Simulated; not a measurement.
# CH3Cl, BLYP: a self-consistent calculation at fixed positions

Program: an electronic-structure code (development build), plane waves with its own PAW datasets. The system is an isolated atom, molecule or cluster in a periodic box.

## Input

Lengths are in Å, energies in eV and positions fractional. Keys for the starting density, mixing and convergence are left out.

```yaml
crystal:
  lattice:
    - [13.554603, 0.0, 0.0]
    - [0.0, 12.808871, 0.0]
    - [0.0, 0.0, 12.99007]
  atoms:
    - { symbol: C, position: [0.471842243, 0.479804832, 0.488591166] }
    - { symbol: H, position: [0.466952739, 0.55921867, 0.471966651] }
    - { symbol: H, position: [0.416530924, 0.44078133, 0.434632859] }
    - { symbol: Cl, position: [0.583469076, 0.441591752, 0.48851909] }
    - { symbol: H, position: [0.437393975, 0.471611386, 0.565367141] }
kpoints:
  mp_grid: { grid: [1, 1, 1], shift: [0.0, 0.0, 0.0] }
magnetization:
  spin_polarized: false
scf:
  occupations: { method: fermi_dirac }
  lower_state_search: "off"
hamiltonian:
  pseudopotentials: { kind: paw }
  xc: blyp
basis:
  ecutwfc: 420
```

## Result

- Free energy: -1384.6113 eV per cell, -276.9223 eV per atom (its zero depends on the PAW datasets)
- Energy extrapolated to zero smearing: -1384.6113 eV per cell
- Valence electrons: 14
- k-points at the start of the run: 1
- Spin: not polarised

Electrons near each atom are the smooth valence density's integral over a sphere (radii in Å: C 1.06, H 0.66, Cl 1.28). The spheres may overlap, only waves up to 11 Å⁻¹ are summed, and the values aren't ionic charges.

| Atom | Electrons |
|---|---|
| C 1 | 4.77 |
| H 2 | 0.95 |
| H 3 | 0.82 |
| Cl 4 | 6.60 |
| H 5 | 0.87 |

Long-wave Fourier components of the smooth valence density, as its integral over the cell times exp(-iG·r), in electrons:

| h k l | d, Å | Re | Im |
|---|---|---|---|
| 1 0 0 | 13.555 | -12.4 | 1.75 |
| 0 0 1 | 12.990 | -13.3 | -0.94 |
| 0 1 0 | 12.809 | -12.9 | -3.12 |
| 1 0 1 | 9.379 | 11.9 | -0.89 |
| 1 0 -1 | 9.379 | 11.7 | -2.52 |
| 1 1 0 | 9.310 | 12.4 | 1.16 |
| 1 -1 0 | 9.310 | 10.5 | -4.13 |
| 0 1 1 | 9.121 | 12.1 | 3.80 |
| 0 1 -1 | 9.121 | 12.5 | 2.11 |
| 1 1 1 | 7.567 | -11.7 | -1.84 |
| 1 1 -1 | 7.567 | -11.9 | -0.28 |
| 1 -1 1 | 7.567 | -10.3 | 3.28 |
| 1 -1 -1 | 7.567 | -9.69 | 4.65 |
| 2 0 0 | 6.777 | 8.29 | -2.39 |

This state isn't known to be the ground state.
